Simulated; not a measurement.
# NS2Cl6Sb, a composed functional: a self-consistent calculation at fixed positions

Program: an electronic-structure code (development build), plane waves with its own PAW datasets. The cell is strained, with displaced atoms. It was generated, and needn't be a real material.

## Input

Lengths are in Å, energies in eV and positions fractional. Keys for the starting density, mixing and convergence are left out.

```yaml
crystal:
  lattice:
    - [-0.002272, -0.006472, 6.821145]
    - [4.50048, -3.853662, 3.412729]
    - [4.501371, 3.852053, -3.415717]
  atoms:
    - { symbol: "N", position: [0.999374, 0.498849, 0.498156] }
    - { symbol: S, position: [0.186456, 0.313103, 0.682223] }
    - { symbol: S, position: [0.813672, 0.688325, 0.31209] }
    - { symbol: Cl, position: [0.296423, 0.705789, 0.292155] }
    - { symbol: Cl, position: [0.701323, 0.290897, 0.703401] }
    - { symbol: Sb, position: [0.000493, 0.996792, 0.004524] }
    - { symbol: Cl, position: [0.240697, 0.178715, 0.178168] }
    - { symbol: Cl, position: [0.234275, 0.825185, 0.820924] }
    - { symbol: Cl, position: [0.761576, 0.178958, 0.18447] }
    - { symbol: Cl, position: [0.761328, 0.82149, 0.820224] }
kpoints:
  mp_grid: { grid: [4, 3, 3], shift: [0.5, 0.0, 0.0] }
magnetization:
  spin_polarized: false
scf:
  occupations: { method: fermi_dirac }
  lower_state_search: "off"
hamiltonian:
  pseudopotentials: { kind: paw }
  xc: { exchange: r2scan, correlation: pbesol }
basis:
  ecutwfc: 500
```

## Result

- Free energy: -15234.4897 eV per cell, -1523.4490 eV per atom (its zero depends on the PAW datasets)
- Energy extrapolated to zero smearing: -15234.4897 eV per cell
- Valence electrons: 74
- k-points at the start of the run: 18
- Spin: not polarised

Electrons near each atom are the smooth valence density's integral over a sphere (radii in Å: N 1.02, S 1.32, Cl 1.28, Sb 1.40). The spheres may overlap, only waves up to 11 Å⁻¹ are summed, and the values aren't ionic charges.

| Atom | Electrons |
|---|---|
| N 1 | 5.66 |
| S 2 | 6.12 |
| S 3 | 6.04 |
| Cl 4 | 6.36 |
| Cl 5 | 6.32 |
| Sb 6 | 13.59 |
| Cl 7 | 6.31 |
| Cl 8 | 6.33 |
| Cl 9 | 6.31 |
| Cl 10 | 6.33 |

Long-wave Fourier components of the smooth valence density, as its integral over the cell times exp(-iG·r), in electrons:

| h k l | d, Å | Re | Im |
|---|---|---|---|
| 0 1 0 | 5.852 | 11.7 | 0.13 |
| 0 0 1 | 5.850 | 11.1 | -0.56 |
| 1 0 -1 | 5.438 | 10.9 | 0.00 |
| 1 1 0 | 5.435 | 10.9 | 0.47 |
| 1 1 -1 | 5.110 | 18.1 | 0.40 |
| 1 0 0 | 5.101 | 17.9 | -0.03 |
| 0 1 1 | 4.501 | 20.3 | 0.51 |
| 0 1 -1 | 3.850 | 19.6 | 0.61 |
| 2 1 -1 | 3.411 | 10.7 | 0.28 |
| 1 0 -2 | 3.378 | 12.7 | -0.02 |
| 1 2 0 | 3.377 | 12.7 | 0.33 |
| 1 -1 -1 | 3.376 | 12.2 | -0.35 |
| 1 1 1 | 3.374 | 12.1 | -0.14 |
| 1 1 -2 | 3.144 | 2.94 | 0.31 |

This state isn't known to be the ground state.
